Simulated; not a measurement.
# Mo2Br6, PBE: a self-consistent calculation at fixed positions

Program: an electronic-structure code (development build), plane waves with its own PAW datasets. The cell is a known structure type with other elements put in, at an estimated volume. It was generated, and needn't be a real material.

## Input

Lengths are in Å, energies in eV and positions fractional. Keys for the starting density, mixing and convergence are left out.

```yaml
crystal:
  lattice:
    - [3.166804, 5.065742, 0.0]
    - [3.166804, -5.065742, 0.0]
    - [4.294897, 0.0, -6.225815]
  atoms:
    - { symbol: Mo, position: [0.1417, 0.8583, 0.0] }
    - { symbol: Mo, position: [0.8583, 0.1417, 0.0] }
    - { symbol: Br, position: [0.672, 0.332, 0.777] }
    - { symbol: Br, position: [0.668, 0.328, 0.223] }
    - { symbol: Br, position: [0.328, 0.668, 0.223] }
    - { symbol: Br, position: [0.332, 0.672, 0.777] }
    - { symbol: Br, position: [0.008, 0.008, 0.726] }
    - { symbol: Br, position: [0.992, 0.992, 0.274] }
kpoints:
  mp_grid: { grid: [4, 4, 3], shift: [0.0, 0.0, 0.5] }
magnetization:
  spin_polarized: false
scf:
  occupations: { method: methfessel_paxton, width: 0.0169 }
  lower_state_search: "off"
hamiltonian:
  pseudopotentials: { kind: paw }
  xc: pbe
basis:
  ecutwfc: 420
```

## Result

- Free energy: -26614.5402 eV per cell, -3326.8175 eV per atom (its zero depends on the PAW datasets)
- Energy extrapolated to zero smearing: -26614.5402 eV per cell
- Valence electrons: 70
- k-points at the start of the run: 17
- Spin: not polarised

Electrons near each atom are the smooth valence density's integral over a sphere (radii in Å: Mo 1.40, Br 1.40). The spheres may overlap, only waves up to 11 Å⁻¹ are summed, and the values aren't ionic charges.

| Atom | Electrons |
|---|---|
| Mo 1 | 12.62 |
| Mo 2 | 12.62 |
| Br 3 | 6.15 |
| Br 4 | 6.15 |
| Br 5 | 6.15 |
| Br 6 | 6.15 |
| Br 7 | 6.18 |
| Br 8 | 6.18 |

Long-wave Fourier components of the smooth valence density, as the integral over the cell of the density times exp(-iG·r), in electrons:

| h k l | d, Å | Re | Im |
|---|---|---|---|
| 0 0 1 | 6.226 | 26.0 | 0.00 |
| 0 1 1 | 5.175 | 11.2 | 0.00 |
| 1 0 1 | 5.175 | 11.2 | 0.00 |
| 1 -1 0 | 5.066 | -5.31 | 0.00 |
| 0 1 0 | 4.636 | 13.5 | 0.00 |
| 1 0 0 | 4.636 | 13.5 | 0.00 |
| 1 -1 1 | 3.929 | -6.51 | 0.00 |
| 1 -1 -1 | 3.929 | -6.51 | 0.00 |
| 0 1 2 | 3.541 | 10.7 | 0.00 |
| 1 0 2 | 3.541 | 10.7 | 0.00 |
| 1 1 1 | 3.116 | 18.1 | 0.00 |
| 0 0 2 | 3.113 | -1.21 | 0.00 |
| 0 1 -1 | 3.053 | 7.80 | 0.00 |
| 1 0 -1 | 3.053 | 7.80 | 0.00 |

This state isn't known to be the ground state.
